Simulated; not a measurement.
# O4Ni2H2, PBE: a self-consistent calculation at fixed positions

Program: an electronic-structure code (development build), plane waves with its own PAW datasets. The cell is a known structure type with other elements put in, at an estimated volume. It was generated, and needn't be a real material.

## Input

Lengths are in Å, energies in eV and positions fractional. Keys for the starting density, mixing and convergence are left out.

```yaml
crystal:
  lattice:
    - [3.05945093, 0.0, 0.0]
    - [1.52972497, -6.20830115, 0.0]
    - [0.0, 0.0, -3.84418048]
  atoms:
    - { symbol: O, position: [0.074, 0.852, 0.718] }
    - { symbol: O, position: [0.926, 0.148, 0.218] }
    - { symbol: O, position: [0.294, 0.412, 0.736] }
    - { symbol: O, position: [0.706, 0.588, 0.236] }
    - { symbol: Ni, position: [0.678, 0.644, 0.75], spin: 2, spin_axis: [-0.35233, 0.21072, -0.91184] }
    - { symbol: Ni, position: [0.322, 0.356, 0.25], spin: 2, spin_axis: [-0.92668, 0.17802, 0.33101] }
    - { symbol: H, position: [0.523, 0.954, 0.542] }
    - { symbol: H, position: [0.477, 0.046, 0.042] }
kpoints:
  mp_grid: { grid: [6, 3, 5], shift: [0.0, 0.5, 0.0] }
magnetization:
  noncollinear: true
  spin_orbit: false
scf:
  occupations: { method: gaussian, width: 0.042 }
hamiltonian:
  pseudopotentials: { kind: paw }
  xc: pbe
basis:
  ecutwfc: 420
```

## Result

- Free energy: -13970.5810 eV per cell, -1746.3226 eV per atom (its zero depends on the PAW datasets)
- Energy extrapolated to zero smearing: -13970.5781 eV per cell
- Valence electrons: 62
- k-points at the start of the run: 30
- Spin: spinor wavefunctions
- Total spin moment of the cell: about (0.0, 0.0, 0.0) μB

Electrons near each atom are the smooth valence density's integral over a sphere (radii in Å: O 0.95, Ni 1.38, H 0.66). The spheres may overlap, only waves up to 11 Å⁻¹ are summed, and the values aren't ionic charges. The spin moments are the program's own, under a smooth weight round each atom that overlaps its neighbours', so an atom can show some of a neighbour's spin and they needn't add up to the total.

| Atom | Electrons | Spin moment (x, y, z), μB |
|---|---|---|
| O 1 | 5.43 | 0.01, 0.00, -0.01 |
| O 2 | 5.43 | 0.00, 0.00, 0.01 |
| O 3 | 5.57 | 0.01, 0.00, -0.02 |
| O 4 | 5.57 | -0.01, 0.00, 0.02 |
| Ni 5 | 18.02 | 0.16, 0.01, -0.31 |
| Ni 6 | 18.02 | -0.13, -0.01, 0.32 |
| H 7 | 0.38 | 0.02, 0.00, -0.04 |
| H 8 | 0.38 | -0.01, 0.00, 0.04 |

Long-wave Fourier components of the smooth valence density, as its integral over the cell times exp(-iG·r), in electrons:

| h k l | d, Å | Re | Im |
|---|---|---|---|
| 0 1 0 | 6.208 | -21.7 | 0.00 |
| 0 1 1 | 3.268 | -24.3 | -1.35 |
| 0 1 -1 | 3.268 | 24.3 | -1.35 |
| 0 2 0 | 3.104 | -4.16 | 0.00 |
| 1 1 0 | 2.971 | -7.10 | 0.00 |
| 1 0 0 | 2.971 | -7.10 | 0.00 |
| 1 2 0 | 2.460 | 29.8 | 0.00 |
| 1 -1 0 | 2.460 | 29.8 | 0.00 |
| 0 2 1 | 2.415 | 9.67 | -2.37 |
| 0 2 -1 | 2.415 | -9.67 | -2.37 |
| 1 1 1 | 2.351 | 11.2 | -1.14 |
| 1 1 -1 | 2.351 | -11.2 | -1.14 |
| 1 0 1 | 2.351 | -11.2 | 1.14 |
| 1 0 -1 | 2.351 | 11.2 | 1.14 |

This state isn't known to be the ground state.
